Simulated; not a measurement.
# La2Ge2O6, r2SCAN: a self-consistent calculation at fixed positions

Program: an electronic-structure code (development build), plane waves with its own PAW datasets. The cell is a known structure type with other elements put in, then strained and with its atoms displaced. It was generated, and needn't be a real material.

## Input

Lengths are in Å, energies in eV and positions fractional. Keys for the starting density, mixing and convergence are left out.

```yaml
crystal:
  lattice:
    - [-0.026659, -3.178385, 4.637382]
    - [2.61664, -1.838862, -4.683633]
    - [3.363761, 1.858234, 4.662291]
  atoms:
    - { symbol: La, position: [0.6269, 0.28532, 0.045456] }
    - { symbol: La, position: [0.343463, 0.600693, 0.860537] }
    - { symbol: Ge, position: [0.808482, 0.142295, 0.458364] }
    - { symbol: Ge, position: [0.187474, 0.852074, 0.544193] }
    - { symbol: O, position: [0.030606, 0.556713, 0.730274] }
    - { symbol: O, position: [0.464948, 0.216019, 0.720663] }
    - { symbol: O, position: [0.84228, 0.953364, 0.72398] }
    - { symbol: O, position: [0.961987, 0.409261, 0.261542] }
    - { symbol: O, position: [0.502199, 0.788661, 0.307795] }
    - { symbol: O, position: [0.271562, 0.996884, 0.220037] }
kpoints:
  mp_grid: { grid: [4, 4, 4], shift: [0.0, 0.5, 0.5] }
magnetization:
  spin_polarized: false
scf:
  occupations: { method: fermi_dirac }
  lower_state_search: "off"
hamiltonian:
  pseudopotentials: { kind: paw }
  xc: r2scan
basis:
  ecutwfc: 500
```

## Result

- Free energy: -24551.8261 eV per cell, -2455.1826 eV per atom (its zero depends on the PAW datasets)
- Energy extrapolated to zero smearing: -24551.8232 eV per cell
- Valence electrons: 86
- k-points at the start of the run: 32
- Spin: not polarised

Electrons near each atom are the smooth valence density's integral over a sphere (radii in Å: La 1.40, Ge 1.40, O 0.95). The spheres may overlap, only waves up to 11 Å⁻¹ are summed, and the values aren't ionic charges.

| Atom | Electrons |
|---|---|
| La 1 | 8.55 |
| La 2 | 8.45 |
| Ge 3 | 13.28 |
| Ge 4 | 13.57 |
| O 5 | 5.77 |
| O 6 | 5.84 |
| O 7 | 5.69 |
| O 8 | 5.67 |
| O 9 | 5.78 |
| O 10 | 5.77 |

Long-wave Fourier components of the smooth valence density, as its integral over the cell times exp(-iG·r), in electrons:

| h k l | d, Å | Re | Im |
|---|---|---|---|
| 0 0 1 | 5.073 | -14.9 | 3.81 |
| 1 -1 1 | 4.660 | 10.6 | 2.75 |
| 1 0 0 | 4.660 | 2.30 | -2.24 |
| 0 1 0 | 4.644 | 10.6 | -1.88 |
| 0 1 -1 | 4.166 | -11.7 | -0.42 |
| 1 -1 0 | 4.107 | -22.8 | 0.15 |
| 1 0 1 | 4.069 | -8.52 | 1.33 |
| 1 0 -1 | 3.023 | -13.0 | -3.04 |
| 1 -1 2 | 3.008 | -23.4 | -1.50 |
| 0 1 1 | 2.977 | -17.5 | -6.28 |
| 1 -2 1 | 2.835 | 12.5 | 1.75 |
| 1 1 0 | 2.822 | 15.3 | 2.43 |
| 2 -1 1 | 2.811 | 12.9 | 2.66 |
| 0 1 -2 | 2.612 | 6.74 | 1.60 |

This state isn't known to be the ground state.
